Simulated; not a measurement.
# HfGe4, a composed functional: a self-consistent calculation at fixed positions

Program: an electronic-structure code (development build), plane waves with its own PAW datasets. The cell is a crystal's, with a point defect. It was generated, and needn't be a real material.

## Input

Lengths are in Å, energies in eV and positions fractional. Keys for the starting density, mixing and convergence are left out.

```yaml
crystal:
  lattice:
    - [2.112771, 3.66293, -0.002484]
    - [-2.086434, 3.644979, 4.049453]
    - [2.11865, -3.66907, 4.088074]
  atoms:
    - { symbol: Hf, position: [0.989056, 0.011481, 0.988682] }
    - { symbol: Ge, position: [0.351821, 0.428222, 0.055404] }
    - { symbol: Ge, position: [0.319731, 0.919851, 0.591368] }
    - { symbol: Ge, position: [0.70279, 0.042141, 0.42014] }
    - { symbol: Ge, position: [0.667948, 0.617587, 0.938366] }
kpoints:
  mp_grid: { grid: [5, 4, 4], shift: [0.0, 0.0, 0.5] }
magnetization:
  spin_polarized: false
scf:
  occupations: { method: fermi_dirac }
  lower_state_search: "off"
hamiltonian:
  pseudopotentials: { kind: paw }
  xc: { exchange: slater, correlation: lda }
basis:
  ecutwfc: 420
```

## Result

- Free energy: -32337.3107 eV per cell, -6467.4621 eV per atom (its zero depends on the PAW datasets)
- Energy extrapolated to zero smearing: -32337.2588 eV per cell
- Valence electrons: 82
- k-points at the start of the run: 40
- Spin: not polarised

Electrons near each atom are the smooth valence density's integral over a sphere (radii in Å: Hf 1.40, Ge 1.40). The spheres may overlap, only waves up to 11 Å⁻¹ are summed, and the values aren't ionic charges.

| Atom | Electrons |
|---|---|
| Hf 1 | 23.74 |
| Ge 2 | 12.98 |
| Ge 3 | 13.14 |
| Ge 4 | 13.02 |
| Ge 5 | 13.15 |

Long-wave Fourier components of the smooth valence density, as its integral over the cell times exp(-iG·r), in electrons:

| h k l | d, Å | Re | Im |
|---|---|---|---|
| 0 0 1 | 5.459 | 24.2 | 2.82 |
| 0 1 0 | 5.406 | 24.8 | 3.99 |
| 0 1 1 | 4.069 | -23.2 | 0.89 |
| 1 0 -1 | 3.754 | 11.4 | 0.46 |
| 1 1 0 | 3.750 | 19.6 | 0.04 |
| 1 1 -1 | 3.660 | 0.21 | -0.58 |
| 1 0 0 | 3.657 | -0.05 | 2.60 |
| 0 1 -1 | 3.648 | -5.60 | -2.76 |
| 0 0 2 | 2.730 | 38.2 | 2.20 |
| 1 0 -2 | 2.729 | 30.8 | -1.45 |
| 1 1 1 | 2.725 | 31.3 | 0.08 |
| 1 -1 -1 | 2.715 | 32.9 | 1.29 |
| 1 2 0 | 2.713 | 32.9 | -3.56 |
| 0 2 0 | 2.703 | 35.1 | -1.10 |

This state isn't known to be the ground state.
